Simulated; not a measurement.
# Te4Au2Cl2, r2SCAN: a self-consistent calculation at fixed positions

Program: an electronic-structure code (development build), plane waves with its own PAW datasets. The cell is a slab in vacuum. It was generated, and needn't be a real material.

## Input

Lengths are in Å, energies in eV and positions fractional. Keys for the starting density, mixing and convergence are left out.

```yaml
crystal:
  lattice:
    - [8.919711, 0.0, 0.0]
    - [0.044511, 4.126313, 0.0]
    - [0.0, 0.0, 15.766687]
  atoms:
    - { symbol: Te, position: [0.956651, 0.97125, 0.301232] }
    - { symbol: Te, position: [0.466058, 0.485571, 0.099859] }
    - { symbol: Te, position: [0.074721, 0.493059, 0.105147] }
    - { symbol: Te, position: [0.560172, 0.021868, 0.30242] }
    - { symbol: Au, position: [0.720748, 0.505638, 0.331565] }
    - { symbol: Au, position: [0.239736, 0.023495, 0.067586] }
    - { symbol: Cl, position: [0.751141, 0.048963, 0.136686] }
    - { symbol: Cl, position: [0.262947, 0.500092, 0.262381] }
kpoints:
  mp_grid: { grid: [2, 4, 1], shift: [0.0, 0.0, 0.0] }
magnetization:
  spin_polarized: false
scf:
  occupations: { method: fermi_dirac }
  lower_state_search: "off"
hamiltonian:
  pseudopotentials: { kind: paw }
  xc: r2scan
basis:
  ecutwfc: 500
```

## Result

- Free energy: -56471.2316 eV per cell, -7058.9039 eV per atom (its zero depends on the PAW datasets)
- Energy extrapolated to zero smearing: -56471.0969 eV per cell
- Valence electrons: 116
- k-points at the start of the run: 6
- Spin: not polarised

Electrons near each atom are the smooth valence density's integral over a sphere (radii in Å: Te 1.40, Au 1.40, Cl 1.28). The spheres may overlap, only waves up to 11 Å⁻¹ are summed, and the values aren't ionic charges.

| Atom | Electrons |
|---|---|
| Te 1 | 13.83 |
| Te 2 | 13.83 |
| Te 3 | 13.98 |
| Te 4 | 14.02 |
| Au 5 | 17.88 |
| Au 6 | 17.87 |
| Cl 7 | 6.09 |
| Cl 8 | 6.10 |

Long-wave Fourier components of the smooth valence density, as its integral over the cell times exp(-iG·r), in electrons:

| h k l | d, Å | Re | Im |
|---|---|---|---|
| 0 0 1 | 15.767 | 26.7 | -84.2 |
| 1 0 0 | 8.919 | -3.37 | -0.60 |
| 0 0 2 | 7.883 | -19.8 | -13.8 |
| 1 0 1 | 7.763 | 10.5 | -27.6 |
| 1 0 -1 | 7.763 | -7.93 | -33.0 |
| 1 0 2 | 5.907 | -32.3 | -26.1 |
| 1 0 -2 | 5.907 | 34.5 | -21.2 |
| 0 0 3 | 5.256 | 29.6 | -22.0 |
| 1 0 3 | 4.528 | -22.1 | 14.7 |
| 1 0 -3 | 4.528 | 15.9 | 13.9 |
| 2 0 0 | 4.460 | -1.87 | -13.2 |
| 2 0 1 | 4.291 | -10.6 | -3.64 |
| 2 0 -1 | 4.291 | 8.12 | -0.38 |
| 0 1 0 | 4.126 | -0.58 | -4.17 |

This state isn't known to be the ground state.
